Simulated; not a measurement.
# Na2As4In2Rb4, PBE: a self-consistent calculation at fixed positions

Program: an electronic-structure code (development build), plane waves with its own PAW datasets. The cell is a known structure type with other elements put in, then strained and with its atoms displaced. It was generated, and needn't be a real material.

## Input

Lengths are in Å, energies in eV and positions fractional. Keys for the starting density, mixing and convergence are left out.

```yaml
crystal:
  lattice:
    - [-0.087208, -0.055081, 7.249615]
    - [7.145593, -0.072847, -0.087054]
    - [3.53416, 7.927349, -3.730408]
  atoms:
    - { symbol: Na, position: [0.204686, 0.005631, 0.964623] }
    - { symbol: Na, position: [0.775568, 0.007541, 0.996671] }
    - { symbol: As, position: [0.554708, 0.64946, 0.184322] }
    - { symbol: As, position: [0.40237, 0.386423, 0.822296] }
    - { symbol: As, position: [0.935073, 0.82552, 0.822237] }
    - { symbol: As, position: [0.122741, 0.138774, 0.203893] }
    - { symbol: In, position: [0.728719, 0.500822, 0.995443] }
    - { symbol: In, position: [0.226065, 0.491538, 0.989212] }
    - { symbol: Rb, position: [0.817918, 0.420455, 0.659058] }
    - { symbol: Rb, position: [0.183748, 0.596153, 0.3315] }
    - { symbol: Rb, position: [0.676742, 0.081049, 0.342712] }
    - { symbol: Rb, position: [0.3223, 0.963573, 0.655384] }
kpoints:
  mp_grid: { grid: [3, 3, 3], shift: [0.5, 0.5, 0.0] }
magnetization:
  spin_polarized: false
scf:
  occupations: { method: fermi_dirac }
  lower_state_search: "off"
hamiltonian:
  pseudopotentials: { kind: paw }
  xc: pbe
basis:
  ecutwfc: 420
```

## Result

- Free energy: -46667.0064 eV per cell, -3888.9172 eV per atom (its zero depends on the PAW datasets)
- Energy extrapolated to zero smearing: -46666.9996 eV per cell
- Valence electrons: 140
- k-points at the start of the run: 14
- Spin: not polarised

Electrons near each atom are the smooth valence density's integral over a sphere (radii in Å: Na 1.40, As 1.40, In 1.40, Rb 1.40). The spheres may overlap, only waves up to 11 Å⁻¹ are summed, and the values aren't ionic charges.

| Atom | Electrons |
|---|---|
| Na 1 | 8.42 |
| Na 2 | 8.28 |
| As 3 | 13.88 |
| As 4 | 14.02 |
| As 5 | 13.99 |
| As 6 | 13.88 |
| In 7 | 11.35 |
| In 8 | 11.41 |
| Rb 9 | 7.46 |
| Rb 10 | 7.45 |
| Rb 11 | 7.45 |
| Rb 12 | 7.46 |

Long-wave Fourier components of the smooth valence density, as its integral over the cell times exp(-iG·r), in electrons:

| h k l | d, Å | Re | Im |
|---|---|---|---|
| 0 0 1 | 7.934 | 45.9 | 1.66 |
| 1 0 -1 | 6.632 | 3.74 | -6.08 |
| 0 1 0 | 6.565 | -8.54 | 1.41 |
| 1 0 0 | 6.553 | 1.61 | -7.24 |
| 0 1 1 | 6.463 | -10.6 | -0.89 |
| 1 -1 -1 | 5.151 | 1.46 | 0.40 |
| 1 1 0 | 5.026 | 10.0 | 0.16 |
| 1 -1 0 | 4.328 | 29.5 | -2.25 |
| 1 -1 -2 | 4.313 | -21.0 | -1.82 |
| 1 0 -2 | 4.305 | -0.62 | 1.65 |
| 1 1 -1 | 4.296 | 28.8 | 3.31 |
| 0 1 -1 | 4.294 | -6.53 | 5.14 |
| 1 0 1 | 4.241 | 1.28 | 2.27 |
| 0 1 2 | 4.209 | -4.90 | -1.86 |

This state isn't known to be the ground state.
